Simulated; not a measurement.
# Ru2Te4, r2SCAN with spin-orbit coupling: a self-consistent calculation at fixed positions

Program: an electronic-structure code (development build), plane waves with its own PAW datasets. The cell is strained, with displaced atoms. It was generated, and needn't be a real material.

## Input

Lengths are in Å, energies in eV and positions fractional. Keys for the starting density, mixing and convergence are left out.

```yaml
crystal:
  lattice:
    - [5.337249, 0.03708, -0.018638]
    - [0.044878, 6.378087, -0.041645]
    - [-0.01413, -0.026088, 4.138302]
  atoms:
    - { symbol: Ru, position: [0.013146, 0.019786, 0.002084], spin: 2, spin_axis: [-0.00341, -0.0063, 0.99997] }
    - { symbol: Ru, position: [0.503771, 0.495483, 0.47413], spin: 2, spin_axis: [-0.00341, -0.0063, 0.99997] }
    - { symbol: Te, position: [0.202858, 0.36932, 0.970747] }
    - { symbol: Te, position: [0.780105, 0.664297, 0.039863] }
    - { symbol: Te, position: [0.72093, 0.071481, 0.477555] }
    - { symbol: Te, position: [0.274724, 0.885619, 0.488449] }
kpoints:
  mp_grid: { grid: [4, 3, 4], shift: [0.0, 0.5, 0.5] }
magnetization:
  noncollinear: true
  spin_orbit: true
scf:
  occupations: { method: methfessel_paxton, width: 0.0188 }
hamiltonian:
  pseudopotentials: { kind: paw_fr }
  xc: r2scan
basis:
  ecutwfc: 500
```

## Result

- Free energy: -39702.5225 eV per cell, -6617.0871 eV per atom (its zero depends on the PAW datasets)
- Energy extrapolated to zero smearing: -39702.5225 eV per cell
- Valence electrons: 96
- k-points at the start of the run: 48
- Spin: spinor wavefunctions, with every site's spin moment under 0.01 μB

Electrons near each atom are the smooth valence density's integral over a sphere (radii in Å: Ru 1.40, Te 1.40). The spheres may overlap, only waves up to 11 Å⁻¹ are summed, and the values aren't ionic charges.

| Atom | Electrons |
|---|---|
| Ru 1 | 15.52 |
| Ru 2 | 15.05 |
| Te 3 | 14.21 |
| Te 4 | 14.20 |
| Te 5 | 14.26 |
| Te 6 | 14.24 |

Long-wave Fourier components of the smooth valence density, as its integral over the cell times exp(-iG·r), in electrons:

| h k l | d, Å | Re | Im |
|---|---|---|---|
| 0 1 0 | 6.377 | 6.16 | 2.65 |
| 1 0 0 | 5.337 | 1.85 | -0.52 |
| 0 0 1 | 4.138 | -0.19 | -5.40 |
| 1 1 0 | 4.121 | 11.9 | 0.05 |
| 1 -1 0 | 4.065 | 22.8 | 4.10 |
| 0 1 -1 | 3.492 | -11.3 | -2.02 |
| 0 1 1 | 3.451 | -4.43 | -2.46 |
| 1 0 -1 | 3.281 | 24.0 | -2.87 |
| 1 0 1 | 3.260 | 33.6 | 1.11 |
| 0 2 0 | 3.189 | 22.2 | 1.19 |
| 1 1 -1 | 2.940 | -22.8 | -0.34 |
| 1 -1 1 | 2.904 | 21.1 | -0.01 |
| 1 1 1 | 2.901 | -24.3 | -3.84 |
| 1 -1 -1 | 2.896 | 25.8 | 2.50 |

This state isn't known to be the ground state.
